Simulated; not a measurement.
# Ta8P16, a composed functional: a self-consistent calculation at fixed positions

Program: an electronic-structure code (development build), plane waves with its own PAW datasets. The cell is a crystal's, with a point defect. It was generated, and needn't be a real material.

## Input

Lengths are in Å, energies in eV and positions fractional. Keys for the starting density, mixing and convergence are left out.

```yaml
crystal:
  lattice:
    - [7.836377, 4.515216, -0.037364]
    - [-2.588586, 4.474444, 0.000383]
    - [-0.030895, -0.017113, 8.564218]
  atoms:
    - { symbol: Ta, position: [0.394915, 0.288384, 0.247872] }
    - { symbol: P, position: [0.904467, 0.731733, 0.23118] }
    - { symbol: P, position: [0.107255, 0.703349, 0.754713] }
    - { symbol: P, position: [0.592005, 0.2549, 0.761279] }
    - { symbol: P, position: [0.16989, 0.011697, 0.250336] }
    - { symbol: P, position: [0.680617, 0.452966, 0.271444] }
    - { symbol: P, position: [0.11664, 0.296239, 0.751563] }
    - { symbol: P, position: [0.569237, 0.714015, 0.755959] }
    - { symbol: P, position: [0.408838, 0.803516, 0.245183] }
    - { symbol: P, position: [0.904679, 0.212857, 0.253587] }
    - { symbol: P, position: [0.318566, 0.510755, 0.746055] }
    - { symbol: P, position: [0.822579, 0.051444, 0.720223] }
    - { symbol: Ta, position: [0.161139, 0.45864, 0.080327] }
    - { symbol: Ta, position: [0.62766, 0.958528, 0.050954] }
    - { symbol: P, position: [0.367539, 0.030425, 0.569777] }
    - { symbol: Ta, position: [0.851504, 0.496295, 0.552598] }
    - { symbol: Ta, position: [0.181413, 0.502426, 0.431499] }
    - { symbol: Ta, position: [0.679611, 0.957212, 0.461346] }
    - { symbol: Ta, position: [0.297622, 0.025894, 0.913146] }
    - { symbol: Ta, position: [0.821487, 0.524874, 0.950427] }
    - { symbol: P, position: [0.991428, 0.991475, 0.011031] }
    - { symbol: P, position: [0.492708, 0.515032, 0.998729] }
    - { symbol: P, position: [0.992464, 0.046027, 0.477315] }
    - { symbol: P, position: [0.479968, 0.485615, 0.532294] }
kpoints:
  mp_grid: { grid: [2, 4, 2], shift: [0.5, 0.0, 0.0] }
magnetization:
  spin_polarized: false
scf:
  occupations: { method: fermi_dirac }
  lower_state_search: "off"
hamiltonian:
  pseudopotentials: { kind: paw }
  xc: { exchange: rpbe, correlation: lyp }
basis:
  ecutwfc: 420
```

## Result

- Free energy: -91600.3018 eV per cell, -3816.6792 eV per atom (its zero depends on the PAW datasets)
- Energy extrapolated to zero smearing: -91600.0397 eV per cell
- Valence electrons: 184
- k-points at the start of the run: 8
- Spin: not polarised

Electrons near each atom are the smooth valence density's integral over a sphere (radii in Å: Ta 1.40, P 1.39). The spheres may overlap, only waves up to 11 Å⁻¹ are summed, and the values aren't ionic charges.

| Atom | Electrons |
|---|---|
| Ta 1 | 11.49 |
| P 2 | 4.63 |
| P 3 | 4.93 |
| P 4 | 4.67 |
| P 5 | 4.77 |
| P 6 | 4.57 |
| P 7 | 5.07 |
| P 8 | 4.73 |
| P 9 | 4.69 |
| P 10 | 4.82 |
| P 11 | 5.15 |
| P 12 | 4.58 |
| Ta 13 | 11.12 |
| Ta 14 | 10.99 |
| P 15 | 4.30 |
| Ta 16 | 10.99 |
| Ta 17 | 11.01 |
| Ta 18 | 10.98 |
| Ta 19 | 11.03 |
| Ta 20 | 10.92 |
| P 21 | 4.52 |
| P 22 | 4.70 |
| P 23 | 4.70 |
| P 24 | 4.71 |

Long-wave Fourier components of the smooth valence density, as the integral over the cell of the density times exp(-iG·r), in electrons:

| h k l | d, Å | Re | Im |
|---|---|---|---|
| 1 0 0 | 9.044 | -2.74 | -2.38 |
| 0 0 1 | 8.564 | 5.47 | -9.20 |
| 1 0 -1 | 6.244 | 1.76 | -9.32 |
| 1 0 1 | 6.193 | -9.81 | -4.56 |
| 0 1 0 | 5.169 | -10.9 | -7.61 |
| 2 0 0 | 4.522 | -18.0 | 0.50 |
| 1 -1 0 | 4.491 | -3.55 | 5.51 |
| 1 1 0 | 4.484 | -25.7 | 7.60 |
| 0 1 1 | 4.426 | -0.20 | 1.01 |
| 0 1 -1 | 4.425 | 10.8 | 0.56 |
| 0 0 2 | 4.282 | 16.4 | 2.06 |
| 2 0 -1 | 4.012 | 0.97 | -0.44 |
| 2 0 1 | 3.985 | -2.28 | -5.28 |
| 1 -1 -1 | 3.984 | -5.24 | -3.17 |

This state isn't known to be the ground state.
